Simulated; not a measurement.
# Ho2Cs2Se6Zn2H4Cl4O6Mo2, a composed functional: a self-consistent calculation at fixed positions

Program: an electronic-structure code (development build), plane waves with its own PAW datasets. The cell is a stack of two films. It was generated, and needn't be a real material.

## Input

Lengths are in Å, energies in eV and positions fractional. Keys for the starting density, mixing and convergence are left out.

```yaml
crystal:
  lattice:
    - [9.883252, 0.01817, -0.0089]
    - [-0.013618, -7.606649, 0.095313]
    - [-0.007434, -0.106226, 8.262375]
  atoms:
    - { symbol: Ho, position: [0.793179, 0.319113, 0.475788] }
    - { symbol: Ho, position: [0.297805, 0.324461, 0.458541] }
    - { symbol: Cs, position: [0.541102, 0.82259, 0.344054] }
    - { symbol: Cs, position: [0.046779, 0.712811, 0.071354] }
    - { symbol: Se, position: [0.733232, 0.49077, 0.137484] }
    - { symbol: Se, position: [0.23523, 0.032599, 0.261046] }
    - { symbol: Se, position: [0.849895, 0.042332, 0.258003] }
    - { symbol: Se, position: [0.355649, 0.481098, 0.121466] }
    - { symbol: Se, position: [0.554624, 0.222145, 0.512907] }
    - { symbol: Se, position: [0.054663, 0.431594, 0.441611] }
    - { symbol: Zn, position: [0.536441, 0.330274, 0.177749] }
    - { symbol: Zn, position: [0.046781, 0.187015, 0.20862] }
    - { symbol: H, position: [0.519498, 0.105945, 0.870079] }
    - { symbol: H, position: [0.783672, 0.588612, 0.700053] }
    - { symbol: H, position: [0.283302, 0.094166, 0.875578] }
    - { symbol: H, position: [0.020822, 0.57991, 0.712203] }
    - { symbol: Cl, position: [0.649531, 0.234332, 0.880571] }
    - { symbol: Cl, position: [0.647168, 0.744299, 0.691307] }
    - { symbol: Cl, position: [0.152159, 0.245549, 0.861635] }
    - { symbol: Cl, position: [0.151611, 0.754198, 0.702391] }
    - { symbol: O, position: [0.395269, 0.245311, 0.690851] }
    - { symbol: O, position: [0.906728, 0.77104, 0.881117] }
    - { symbol: O, position: [0.393931, 0.532071, 0.898046] }
    - { symbol: O, position: [0.899325, 0.038383, 0.680142] }
    - { symbol: O, position: [0.379867, 0.959734, 0.898795] }
    - { symbol: O, position: [0.895552, 0.459335, 0.687017] }
    - { symbol: Mo, position: [0.407844, 0.299567, 0.899014] }
    - { symbol: Mo, position: [0.904306, 0.800036, 0.66848] }
kpoints:
  mp_grid: { grid: [2, 3, 2], shift: [0.0, 0.0, 0.0] }
magnetization:
  spin_polarized: false
scf:
  occupations: { method: gaussian, width: 0.1597 }
  lower_state_search: "off"
hamiltonian:
  pseudopotentials: { kind: paw }
  xc:
    exchange: { pbe: { weight: 1.0, kappa: 0.637, mu: 0.1444 } }
    correlation: { pbe: { weight: 1.0, beta: 0.0348 } }
basis:
  ecutwfc: 420
```

## Result

- Free energy: -90464.6928 eV per cell, -3230.8819 eV per atom (its zero depends on the PAW datasets)
- Energy extrapolated to zero smearing: -90464.2458 eV per cell
- Valence electrons: 276
- k-points at the start of the run: 8
- Spin: not polarised

Electrons near each atom are the smooth valence density's integral over a sphere (radii in Å: Ho 1.40, Cs 1.40, Se 1.40, Zn 1.40, H 0.66, Cl 1.28, O 0.95, Mo 1.40). The spheres may overlap, only waves up to 11 Å⁻¹ are summed, and the values aren't ionic charges.

| Atom | Electrons |
|---|---|
| Ho 1 | 19.03 |
| Ho 2 | 19.09 |
| Cs 3 | 6.69 |
| Cs 4 | 6.82 |
| Se 5 | 14.95 |
| Se 6 | 15.04 |
| Se 7 | 15.01 |
| Se 8 | 15.49 |
| Se 9 | 15.15 |
| Se 10 | 15.09 |
| Zn 11 | 11.59 |
| Zn 12 | 11.40 |
| H 13 | 0.59 |
| H 14 | 0.55 |
| H 15 | 0.59 |
| H 16 | 0.50 |
| Cl 17 | 6.20 |
| Cl 18 | 6.16 |
| Cl 19 | 6.18 |
| Cl 20 | 6.15 |
| O 21 | 5.75 |
| O 22 | 5.72 |
| O 23 | 5.69 |
| O 24 | 5.54 |
| O 25 | 5.36 |
| O 26 | 5.47 |
| Mo 27 | 13.71 |
| Mo 28 | 13.26 |

Long-wave Fourier components of the smooth valence density, as its integral over the cell times exp(-iG·r), in electrons:

| h k l | d, Å | Re | Im |
|---|---|---|---|
| 1 0 0 | 9.883 | -0.99 | -1.37 |
| 0 0 1 | 8.260 | -21.4 | -25.3 |
| 0 1 0 | 7.605 | -26.1 | -71.9 |
| 1 0 -1 | 6.343 | -12.5 | -15.3 |
| 1 0 1 | 6.333 | -24.5 | -16.6 |
| 1 -1 0 | 6.037 | 29.2 | -29.9 |
| 1 1 0 | 6.017 | 1.37 | 32.1 |
| 0 1 1 | 5.667 | -32.3 | 30.0 |
| 0 1 -1 | 5.525 | 27.0 | 26.7 |
| 2 0 0 | 4.942 | -5.27 | 36.6 |
| 1 -1 -1 | 4.924 | 9.34 | -6.46 |
| 1 1 1 | 4.908 | -9.42 | -21.4 |
| 1 -1 1 | 4.826 | 43.4 | -19.1 |
| 1 1 -1 | 4.820 | 49.9 | 22.9 |

This state isn't known to be the ground state.
